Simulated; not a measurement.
# Pb4As2O6Br4, PBE: a self-consistent calculation at fixed positions

Program: an electronic-structure code (development build), plane waves with its own PAW datasets. The cell is a known structure type with other elements put in, at an estimated volume. It was generated, and needn't be a real material.

## Input

Lengths are in Å, energies in eV and positions fractional. Keys for the starting density, mixing and convergence are left out.

```yaml
crystal:
  lattice:
    - [6.538513, 0.0, 0.0]
    - [0.0, 5.63577, 0.0]
    - [-0.114154, 0.0, 9.47863]
  atoms:
    - { symbol: Pb, position: [0.28878, 0.25, 0.44178] }
    - { symbol: Pb, position: [0.71122, 0.75, 0.55822] }
    - { symbol: Pb, position: [0.52952, 0.25, 0.8391] }
    - { symbol: Pb, position: [0.47048, 0.75, 0.1609] }
    - { symbol: As, position: [0.7734, 0.25, 0.3127] }
    - { symbol: As, position: [0.2266, 0.75, 0.6873] }
    - { symbol: O, position: [0.7415, 0.25, 0.121] }
    - { symbol: O, position: [0.2585, 0.75, 0.879] }
    - { symbol: O, position: [0.5955, 0.0144, 0.3519] }
    - { symbol: O, position: [0.4045, 0.5144, 0.6481] }
    - { symbol: O, position: [0.4045, 0.9856, 0.6481] }
    - { symbol: O, position: [0.5955, 0.4856, 0.3519] }
    - { symbol: Br, position: [0.2403, 0.25, 0.0987] }
    - { symbol: Br, position: [0.7597, 0.75, 0.9013] }
    - { symbol: Br, position: [0.8862, 0.25, 0.6587] }
    - { symbol: Br, position: [0.1138, 0.75, 0.3413] }
kpoints:
  mp_grid: { grid: [3, 3, 2], shift: [0.0, 0.0, 0.5] }
magnetization:
  spin_polarized: false
scf:
  occupations: { method: fermi_dirac }
  lower_state_search: "off"
hamiltonian:
  pseudopotentials: { kind: paw }
  xc: pbe
basis:
  ecutwfc: 420
```

## Result

- Free energy: -71875.3018 eV per cell, -4492.2064 eV per atom (its zero depends on the PAW datasets)
- Energy extrapolated to zero smearing: -71875.1466 eV per cell
- Valence electrons: 150
- k-points at the start of the run: 6
- Spin: not polarised

Electrons near each atom are the smooth valence density's integral over a sphere (radii in Å: Pb 1.40, As 1.40, O 0.95, Br 1.40). The spheres may overlap, only waves up to 11 Å⁻¹ are summed, and the values aren't ionic charges.

| Atom | Electrons |
|---|---|
| Pb 1 | 11.79 |
| Pb 2 | 11.79 |
| Pb 3 | 11.77 |
| Pb 4 | 11.77 |
| As 5 | 14.98 |
| As 6 | 14.98 |
| O 7 | 5.51 |
| O 8 | 5.51 |
| O 9 | 5.67 |
| O 10 | 5.67 |
| O 11 | 5.67 |
| O 12 | 5.67 |
| Br 13 | 5.97 |
| Br 14 | 5.97 |
| Br 15 | 6.07 |
| Br 16 | 6.07 |

Long-wave Fourier components of the smooth valence density, as its integral over the cell times exp(-iG·r), in electrons:

| h k l | d, Å | Re | Im |
|---|---|---|---|
| 0 0 1 | 9.479 | -23.2 | 0.00 |
| 1 0 0 | 6.538 | -34.8 | 0.00 |
| 1 0 -1 | 5.412 | -19.1 | 0.00 |
| 1 0 1 | 5.352 | 16.5 | 0.00 |
| 0 1 1 | 4.844 | -19.1 | 0.00 |
| 0 1 -1 | 4.844 | 19.1 | 0.00 |
| 0 0 2 | 4.739 | -17.2 | 0.00 |
| 1 1 0 | 4.269 | 16.4 | 0.00 |
| 1 -1 0 | 4.269 | -16.4 | 0.00 |
| 1 1 -1 | 3.904 | 17.4 | 0.00 |
| 1 -1 -1 | 3.904 | -17.4 | 0.00 |
| 1 1 1 | 3.881 | -3.31 | 0.00 |
| 1 -1 1 | 3.881 | 3.31 | 0.00 |
| 1 0 -2 | 3.859 | 15.3 | 0.00 |

This state isn't known to be the ground state.
